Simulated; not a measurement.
# Li2Ta2O6, PBE: a self-consistent calculation at fixed positions

Program: an electronic-structure code (development build), plane waves with its own PAW datasets. The cell is strained, with displaced atoms. It was generated, and needn't be a real material.

## Input

Lengths are in Å, energies in eV and positions fractional. Keys for the starting density, mixing and convergence are left out.

```yaml
crystal:
  lattice:
    - [5.118817, 0.005991, -0.014591]
    - [-2.55422, 4.412456, 0.003988]
    - [-0.016465, -2.947036, 4.570615]
  atoms:
    - { symbol: Li, position: [0.301721, 0.594879, 0.875462] }
    - { symbol: Li, position: [0.799389, 0.583814, 0.38193] }
    - { symbol: Ta, position: [0.997188, 0.003258, 0.005304] }
    - { symbol: Ta, position: [0.469793, 0.977064, 0.494152] }
    - { symbol: O, position: [0.14874, 0.514137, 0.231854] }
    - { symbol: O, position: [0.732845, 0.861633, 0.221642] }
    - { symbol: O, position: [0.372118, 0.089885, 0.226727] }
    - { symbol: O, position: [0.231295, 0.098401, 0.694383] }
    - { symbol: O, position: [0.895042, 0.485205, 0.708782] }
    - { symbol: O, position: [0.613431, 0.832163, 0.719989] }
kpoints:
  mp_grid: { grid: [4, 5, 4], shift: [0.5, 0.0, 0.0] }
magnetization:
  spin_polarized: false
scf:
  occupations: { method: cold, width: 0.1604 }
  lower_state_search: "off"
hamiltonian:
  pseudopotentials: { kind: paw }
  xc: pbe
basis:
  ecutwfc: 420
```

## Result

- Free energy: -23689.6218 eV per cell, -2368.9622 eV per atom (its zero depends on the PAW datasets)
- Energy extrapolated to zero smearing: -23689.6218 eV per cell
- Valence electrons: 68
- k-points at the start of the run: 40
- Spin: not polarised

Electrons near each atom are the smooth valence density's integral over a sphere (radii in Å: Li 1.40, Ta 1.40, O 0.95). The spheres may overlap, only waves up to 11 Å⁻¹ are summed, and the values aren't ionic charges.

| Atom | Electrons |
|---|---|
| Li 1 | 3.64 |
| Li 2 | 3.28 |
| Ta 3 | 11.75 |
| Ta 4 | 12.50 |
| O 5 | 5.92 |
| O 6 | 5.81 |
| O 7 | 5.83 |
| O 8 | 5.87 |
| O 9 | 5.74 |
| O 10 | 5.80 |

Long-wave Fourier components of the smooth valence density, as its integral over the cell times exp(-iG·r), in electrons:

| h k l | d, Å | Re | Im |
|---|---|---|---|
| 0 0 1 | 4.568 | -2.00 | -0.90 |
| 1 -1 0 | 4.215 | -0.98 | 0.91 |
| 1 0 0 | 4.211 | -0.20 | -2.78 |
| 0 1 -1 | 4.205 | -0.15 | 1.07 |
| 1 0 -1 | 3.732 | 15.4 | -1.84 |
| 1 -1 1 | 3.710 | 15.7 | 5.21 |
| 0 1 0 | 3.709 | 16.1 | 5.82 |
| 1 -1 -1 | 2.714 | 9.85 | 3.98 |
| 0 1 -2 | 2.709 | 10.1 | 3.30 |
| 1 0 1 | 2.704 | 8.48 | -0.39 |
| 2 -1 0 | 2.559 | 2.00 | 1.75 |
| 1 1 -1 | 2.554 | 2.47 | 3.49 |
| 1 -2 1 | 2.549 | 3.32 | 1.11 |
| 1 0 -2 | 2.337 | 0.97 | 0.95 |

This state isn't known to be the ground state.
